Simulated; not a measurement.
# S6KClAs4, PBEsol: a self-consistent calculation at fixed positions

Program: an electronic-structure code (development build), plane waves with its own PAW datasets. The cell is a known structure type with other elements put in, then strained and with its atoms displaced. It was generated, and needn't be a real material.

## Input

Lengths are in Å, energies in eV and positions fractional. Keys for the starting density, mixing and convergence are left out.

```yaml
crystal:
  lattice:
    - [5.746442, -0.037695, -0.06115]
    - [-2.905866, 5.188245, 0.097417]
    - [-0.103392, 0.130497, 9.966158]
  atoms:
    - { symbol: S, position: [0.493833, 0.99235, 0.305182] }
    - { symbol: S, position: [0.493819, 0.495793, 0.312645] }
    - { symbol: S, position: [0.992999, 0.495754, 0.310606] }
    - { symbol: S, position: [0.994465, 0.489491, 0.684797] }
    - { symbol: S, position: [0.510104, 0.510832, 0.681433] }
    - { symbol: S, position: [0.511801, 0.996513, 0.698793] }
    - { symbol: K, position: [0.998203, 0.993178, 0.497358] }
    - { symbol: Cl, position: [0.992092, 0.005805, 0.008219] }
    - { symbol: As, position: [0.341751, 0.66458, 0.203311] }
    - { symbol: As, position: [0.644346, 0.325399, 0.203261] }
    - { symbol: As, position: [0.34308, 0.675089, 0.779783] }
    - { symbol: As, position: [0.664794, 0.354216, 0.794597] }
kpoints:
  mp_grid: { grid: [4, 4, 2], shift: [0.0, 0.5, 0.5] }
magnetization:
  spin_polarized: false
scf:
  occupations: { method: fermi_dirac }
  lower_state_search: "off"
hamiltonian:
  pseudopotentials: { kind: paw }
  xc: pbesol
basis:
  ecutwfc: 420
```

## Result

- Free energy: -27130.8769 eV per cell, -2260.9064 eV per atom (its zero depends on the PAW datasets)
- Energy extrapolated to zero smearing: -27130.8602 eV per cell
- Valence electrons: 112
- k-points at the start of the run: 16
- Spin: not polarised

Electrons near each atom are the smooth valence density's integral over a sphere (radii in Å: S 1.32, K 1.40, Cl 1.28, As 1.40). The spheres may overlap, only waves up to 11 Å⁻¹ are summed, and the values aren't ionic charges.

| Atom | Electrons |
|---|---|
| S 1 | 5.98 |
| S 2 | 6.10 |
| S 3 | 5.85 |
| S 4 | 6.00 |
| S 5 | 6.16 |
| S 6 | 6.17 |
| K 7 | 7.81 |
| Cl 8 | 6.09 |
| As 9 | 15.20 |
| As 10 | 15.14 |
| As 11 | 15.60 |
| As 12 | 15.17 |

Long-wave Fourier components of the smooth valence density, as its integral over the cell times exp(-iG·r), in electrons:

| h k l | d, Å | Re | Im |
|---|---|---|---|
| 0 0 1 | 9.962 | 1.01 | -0.19 |
| 0 1 0 | 5.168 | -22.2 | 1.07 |
| 1 -1 0 | 5.048 | -18.1 | 0.05 |
| 1 0 0 | 4.995 | -24.3 | 0.66 |
| 0 0 2 | 4.981 | -49.7 | -3.19 |
| 0 1 1 | 4.636 | -5.94 | -2.79 |
| 1 -1 -1 | 4.560 | -3.94 | -0.06 |
| 0 1 -1 | 4.540 | -2.18 | 0.25 |
| 1 0 -1 | 4.475 | -4.14 | 0.24 |
| 1 0 1 | 4.455 | -7.03 | 1.30 |
| 1 -1 1 | 4.448 | -4.31 | -1.33 |
| 0 1 2 | 3.634 | 34.6 | -0.83 |
| 1 -1 -2 | 3.602 | 29.9 | -1.06 |
| 0 1 -2 | 3.541 | 32.1 | -2.10 |

This state isn't known to be the ground state.
